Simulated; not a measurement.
# F3KMn, PBE: a self-consistent calculation at fixed positions

Program: an electronic-structure code (development build), plane waves with its own PAW datasets. The cell is strained, with displaced atoms. It was generated, and needn't be a real material.

## Input

Lengths are in Å, energies in eV and positions fractional. Keys for the starting density, mixing and convergence are left out.

```yaml
crystal:
  lattice:
    - [4.192085, 0.035506, 0.000995]
    - [0.035506, 4.165885, 0.009705]
    - [0.000995, 0.009705, 4.172373]
  atoms:
    - { symbol: F, position: [0.478475, 0.015633, 0.994126] }
    - { symbol: F, position: [0.996533, 0.495974, 0.993258] }
    - { symbol: F, position: [0.9983, 0.02198, 0.506354] }
    - { symbol: K, position: [0.514601, 0.496169, 0.495703] }
    - { symbol: Mn, position: [0.98811, 0.004727, 0.989839] }
kpoints:
  mp_grid: { grid: [4, 4, 4], shift: [0.5, 0.5, 0.0] }
magnetization:
  spin_polarized: false
scf:
  occupations: { method: fermi_dirac }
  lower_state_search: "off"
hamiltonian:
  pseudopotentials: { kind: paw }
  xc: pbe
basis:
  ecutwfc: 420
```

## Result

- Free energy: -7863.4002 eV per cell, -1572.6800 eV per atom (its zero depends on the PAW datasets)
- Energy extrapolated to zero smearing: -7863.2858 eV per cell
- Valence electrons: 45
- k-points at the start of the run: 32
- Spin: not polarised

Electrons near each atom are the smooth valence density's integral over a sphere (radii in Å: F 0.96, K 1.40, Mn 1.40). The spheres may overlap, only waves up to 11 Å⁻¹ are summed, and the values aren't ionic charges.

| Atom | Electrons |
|---|---|
| F 1 | 6.69 |
| F 2 | 6.69 |
| F 3 | 6.69 |
| K 4 | 7.82 |
| Mn 5 | 14.39 |

Long-wave Fourier components of the smooth valence density, as its integral over the cell times exp(-iG·r), in electrons:

| h k l | d, Å | Re | Im |
|---|---|---|---|
| 1 0 0 | 4.192 | 11.9 | 0.85 |
| 0 0 1 | 4.172 | 11.9 | 1.34 |
| 0 1 0 | 4.165 | 11.8 | -2.15 |
| 1 1 0 | 2.980 | 9.78 | -1.03 |
| 1 0 1 | 2.958 | 9.74 | 0.67 |
| 1 0 -1 | 2.957 | 9.77 | -1.41 |
| 0 1 1 | 2.955 | 9.85 | 0.88 |
| 0 1 -1 | 2.941 | 9.67 | -1.08 |
| 1 -1 0 | 2.930 | 9.71 | 0.06 |
| 1 1 1 | 2.429 | -9.28 | 1.17 |
| 1 1 -1 | 2.421 | -9.27 | 0.59 |
| 1 -1 -1 | 2.401 | -9.00 | -0.68 |
| 1 -1 1 | 2.394 | -9.10 | -0.11 |
| 2 0 0 | 2.096 | 23.3 | 2.00 |

This state isn't known to be the ground state.
